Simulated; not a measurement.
# RbCsYCl6Na, PBE: a self-consistent calculation at fixed positions

Program: an electronic-structure code (development build), plane waves with its own PAW datasets. The cell is a crystal's, with a point defect. It was generated, and needn't be a real material.

## Input

Lengths are in Å, energies in eV and positions fractional. Keys for the starting density, mixing and convergence are left out.

```yaml
crystal:
  lattice:
    - [0.148047, 5.423433, 5.074123]
    - [5.493909, 0.102496, 5.119674]
    - [5.434272, 5.409346, 0.162133]
  atoms:
    - { symbol: Rb, position: [0.238547, 0.258929, 0.243607] }
    - { symbol: Cs, position: [0.732384, 0.796242, 0.734727] }
    - { symbol: "Y", position: [0.015691, 0.013907, 0.970773] }
    - { symbol: Cl, position: [0.725281, 0.276262, 0.236028] }
    - { symbol: Cl, position: [0.242116, 0.768099, 0.223092] }
    - { symbol: Cl, position: [0.231304, 0.767489, 0.761814] }
    - { symbol: Cl, position: [0.728529, 0.220448, 0.759583] }
    - { symbol: Cl, position: [0.232842, 0.230592, 0.794121] }
    - { symbol: Cl, position: [0.758082, 0.706622, 0.293244] }
    - { symbol: Na, position: [0.520877, 0.508426, 0.467499] }
kpoints:
  mp_grid: { grid: [3, 3, 3], shift: [0.5, 0.0, 0.5] }
magnetization:
  spin_polarized: false
scf:
  occupations: { method: fermi_dirac }
  lower_state_search: "off"
hamiltonian:
  pseudopotentials: { kind: paw }
  xc: pbe
basis:
  ecutwfc: 420
```

## Result

- Free energy: -20769.8080 eV per cell, -2076.9808 eV per atom (its zero depends on the PAW datasets)
- Energy extrapolated to zero smearing: -20769.8080 eV per cell
- Valence electrons: 80
- k-points at the start of the run: 14
- Spin: not polarised

Electrons near each atom are the smooth valence density's integral over a sphere (radii in Å: Rb 1.40, Cs 1.40, Y 1.40, Cl 1.28, Na 1.40). The spheres may overlap, only waves up to 11 Å⁻¹ are summed, and the values aren't ionic charges.

| Atom | Electrons |
|---|---|
| Rb 1 | 7.43 |
| Cs 2 | 6.69 |
| Y 3 | 9.10 |
| Cl 4 | 6.24 |
| Cl 5 | 6.27 |
| Cl 6 | 6.28 |
| Cl 7 | 6.25 |
| Cl 8 | 6.40 |
| Cl 9 | 6.29 |
| Na 10 | 8.55 |

Long-wave Fourier components of the smooth valence density, as its integral over the cell times exp(-iG·r), in electrons:

| h k l | d, Å | Re | Im |
|---|---|---|---|
| 1 1 1 | 6.221 | -0.34 | 0.18 |
| 0 1 0 | 6.063 | 2.63 | -1.06 |
| 1 0 0 | 5.991 | 0.58 | -0.17 |
| 0 0 1 | 5.962 | 2.61 | -0.66 |
| 0 1 1 | 5.386 | 14.8 | 4.98 |
| 1 0 1 | 5.364 | 14.5 | -3.61 |
| 1 1 0 | 5.012 | 14.4 | -3.11 |
| 1 1 2 | 3.831 | 13.8 | -1.89 |
| 1 -1 0 | 3.771 | 13.9 | -2.89 |
| 1 2 1 | 3.744 | 13.4 | -0.63 |
| 2 1 1 | 3.703 | 14.1 | -1.75 |
| 0 1 -1 | 3.623 | 14.1 | -10.8 |
| 1 0 -1 | 3.599 | 13.5 | -7.42 |
| 1 2 2 | 3.283 | -2.37 | -1.87 |

This state isn't known to be the ground state.
